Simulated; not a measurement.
# Rb2Br6W, r2SCAN: a self-consistent calculation at fixed positions

Program: an electronic-structure code (development build), plane waves with its own PAW datasets. The cell is a slab in vacuum. It was generated, and needn't be a real material.

## Input

Lengths are in Å, energies in eV and positions fractional. Keys for the starting density, mixing and convergence are left out.

```yaml
crystal:
  lattice:
    - [7.451332, 0.0, 0.0]
    - [0.002574, 7.32915, 0.0]
    - [0.0, 0.0, 17.856974]
  atoms:
    - { symbol: Rb, position: [0.380171, 0.112421, 0.072867] }
    - { symbol: Rb, position: [0.865663, 0.607016, 0.074335] }
    - { symbol: Br, position: [0.875157, 0.117438, 0.072492] }
    - { symbol: Br, position: [0.628343, 0.372668, 0.215836] }
    - { symbol: Br, position: [0.392726, 0.619748, 0.085244] }
    - { symbol: Br, position: [0.14327, 0.830879, 0.221881] }
    - { symbol: Br, position: [0.617426, 0.837206, 0.219585] }
    - { symbol: Br, position: [0.142465, 0.361678, 0.220947] }
    - { symbol: W, position: [0.346641, 0.603831, 0.220568] }
kpoints:
  mp_grid: { grid: [3, 3, 1], shift: [0.0, 0.0, 0.0] }
magnetization:
  spin_polarized: true
scf:
  occupations: { method: fermi_dirac }
hamiltonian:
  pseudopotentials: { kind: paw }
  xc: r2scan
basis:
  ecutwfc: 500
```

## Result

- Free energy: -33718.8019 eV per cell, -3746.5335 eV per atom (its zero depends on the PAW datasets)
- Energy extrapolated to zero smearing: -33718.7932 eV per cell
- Valence electrons: 74
- k-points at the start of the run: 5
- Spin: collinear
- Total spin moment of the cell: about 2.0 μB

Electrons near each atom are the smooth valence density's integral over a sphere (radii in Å: Rb 1.40, Br 1.40, W 1.40). The spheres may overlap, only waves up to 11 Å⁻¹ are summed, and the values aren't ionic charges. The spin moments are the program's own, from other spheres that don't overlap.

| Atom | Electrons | Spin moment, μB |
|---|---|---|
| Rb 1 | 7.43 | 0.00 |
| Rb 2 | 7.44 | 0.00 |
| Br 3 | 6.07 | 0.01 |
| Br 4 | 6.09 | 0.01 |
| Br 5 | 6.19 | 0.01 |
| Br 6 | 6.29 | 0.03 |
| Br 7 | 6.10 | 0.01 |
| Br 8 | 6.21 | 0.03 |
| W 9 | 12.45 | 1.05 |

Long-wave Fourier components of the smooth valence density, as its integral over the cell times exp(-iG·r), in electrons:

| h k l | d, Å | Re | Im |
|---|---|---|---|
| 0 0 1 | 17.857 | 35.3 | -54.7 |
| 0 0 2 | 8.928 | -19.0 | -37.7 |
| 1 0 0 | 7.451 | -9.03 | -9.61 |
| 0 1 0 | 7.329 | -11.6 | 8.50 |
| 1 0 1 | 6.877 | -12.3 | 7.96 |
| 1 0 -1 | 6.877 | 8.03 | -9.28 |
| 0 1 1 | 6.780 | 6.78 | 12.6 |
| 0 1 -1 | 6.780 | -10.7 | -10.6 |
| 0 0 3 | 5.952 | -14.8 | 3.35 |
| 1 0 2 | 5.721 | 4.33 | 14.6 |
| 1 0 -2 | 5.721 | 10.0 | 6.46 |
| 0 1 2 | 5.665 | 13.7 | -3.86 |
| 0 1 -2 | 5.665 | 7.68 | -13.1 |
| 1 1 0 | 5.226 | 8.14 | 1.20 |

This state isn't known to be the ground state.
